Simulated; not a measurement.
# Pb2, a composed functional: a self-consistent calculation at fixed positions

Program: an electronic-structure code (development build), plane waves with its own PAW datasets. The system is an isolated atom, molecule or cluster in a periodic box.

## Input

Lengths are in Å, energies in eV and positions fractional. Keys for the starting density, mixing and convergence are left out.

```yaml
crystal:
  lattice:
    - [11.89461, 0.0, 0.0]
    - [0.0, 14.303254, 0.0]
    - [0.0, 0.0, 8.983269]
  atoms:
    - { symbol: Pb, position: [0.902225, 0.669427, 0.917541] }
    - { symbol: Pb, position: [0.866524, 0.923417, 0.853002] }
kpoints:
  mp_grid: { grid: [1, 1, 1], shift: [0.0, 0.0, 0.0] }
magnetization:
  spin_polarized: false
scf:
  occupations: { method: fermi_dirac, width: 0.0265 }
  lower_state_search: "off"
hamiltonian:
  pseudopotentials: { kind: paw }
  xc: { exchange: r2scan, correlation: pbesol }
basis:
  ecutwfc: 500
```

## Result

- Free energy: -23865.4021 eV per cell, -11932.7011 eV per atom (its zero depends on the PAW datasets)
- Energy extrapolated to zero smearing: -23865.3657 eV per cell
- Valence electrons: 28
- k-points at the start of the run: 1
- Spin: not polarised

Electrons near each atom are the smooth valence density's integral over a sphere (radii in Å: Pb 1.40). The spheres may overlap, only waves up to 11 Å⁻¹ are summed, and the values aren't ionic charges.

| Atom | Electrons |
|---|---|
| Pb 1 | 11.82 |
| Pb 2 | 11.82 |

Long-wave Fourier components of the smooth valence density, as its integral over the cell times exp(-iG·r), in electrons:

| h k l | d, Å | Re | Im |
|---|---|---|---|
| 0 1 0 | 14.303 | 5.44 | 18.1 |
| 1 0 0 | 11.895 | 19.8 | 17.6 |
| 1 1 0 | 9.146 | -8.42 | 18.1 |
| 1 -1 0 | 9.146 | 13.5 | -8.33 |
| 0 0 1 | 8.983 | 18.9 | 16.6 |
| 0 1 1 | 7.607 | -8.57 | 18.7 |
| 0 1 -1 | 7.607 | 11.4 | 7.13 |
| 1 0 1 | 7.168 | 2.88 | 23.2 |
| 1 0 -1 | 7.168 | 24.5 | 0.14 |
| 0 2 0 | 7.152 | 0.33 | -0.21 |
| 1 1 1 | 6.409 | -19.3 | 8.51 |
| 1 1 -1 | 6.409 | 4.24 | 14.4 |
| 1 -1 1 | 6.409 | 10.4 | 1.77 |
| 1 -1 -1 | 6.409 | 5.30 | -17.3 |

This state isn't known to be the ground state.
